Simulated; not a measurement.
# Ge2Ca2Mn2, PBE: a self-consistent calculation at fixed positions

Program: an electronic-structure code (development build), plane waves with its own PAW datasets. The cell is a known structure type with other elements put in, at an estimated volume. It was generated, and needn't be a real material.

## Input

Lengths are in Å, energies in eV and positions fractional. Keys for the starting density, mixing and convergence are left out.

```yaml
crystal:
  lattice:
    - [4.221812, 0.0, 0.0]
    - [0.0, 4.221812, 0.0]
    - [0.0, 0.0, 7.233061]
  atoms:
    - { symbol: Ge, position: [0.0, 0.5, 0.706] }
    - { symbol: Ge, position: [0.5, 0.0, 0.294] }
    - { symbol: Ca, position: [0.0, 0.5, 0.169] }
    - { symbol: Ca, position: [0.5, 0.0, 0.831] }
    - { symbol: Mn, position: [0.0, 0.0, 0.0] }
    - { symbol: Mn, position: [0.5, 0.5, 0.0] }
kpoints:
  mp_grid: { grid: [4, 4, 3], shift: [0.0, 0.0, 0.0] }
magnetization:
  spin_polarized: false
scf:
  occupations: { method: tetrahedron }
  lower_state_search: "off"
hamiltonian:
  pseudopotentials: { kind: paw }
  xc: pbe
basis:
  ecutwfc: 420
```

## Result

- Free energy: -20014.8441 eV per cell, -3335.8073 eV per atom (its zero depends on the PAW datasets)
- Valence electrons: 78
- k-points at the start of the run: 12
- Spin: not polarised

Electrons near each atom are the smooth valence density's integral over a sphere (radii in Å: Ge 1.40, Ca 1.40, Mn 1.40). The spheres may overlap, only waves up to 11 Å⁻¹ are summed, and the values aren't ionic charges.

| Atom | Electrons |
|---|---|
| Ge 1 | 12.68 |
| Ge 2 | 12.68 |
| Ca 3 | 9.07 |
| Ca 4 | 9.07 |
| Mn 5 | 14.61 |
| Mn 6 | 14.61 |

Long-wave Fourier components of the smooth valence density, as its integral over the cell times exp(-iG·r), in electrons:

| h k l | d, Å | Re | Im |
|---|---|---|---|
| 0 0 1 | 7.233 | 29.6 | 0.00 |
| 0 1 1 | 3.646 | 0.00 | -9.12 |
| 0 1 -1 | 3.646 | 0.00 | 9.12 |
| 1 0 1 | 3.646 | 0.00 | 9.12 |
| 1 0 -1 | 3.646 | 0.00 | -9.12 |
| 0 0 2 | 3.616 | -1.75 | 0.00 |
| 1 1 0 | 2.985 | -9.54 | 0.00 |
| 1 -1 0 | 2.985 | -9.54 | 0.00 |
| 1 1 1 | 2.760 | 19.6 | 0.00 |
| 1 1 -1 | 2.760 | 19.6 | 0.00 |
| 1 -1 1 | 2.760 | 19.6 | 0.00 |
| 1 -1 -1 | 2.760 | 19.6 | 0.00 |
| 0 1 2 | 2.747 | 0.00 | 18.5 |
| 0 1 -2 | 2.747 | 0.00 | -18.5 |

This state isn't known to be the ground state.
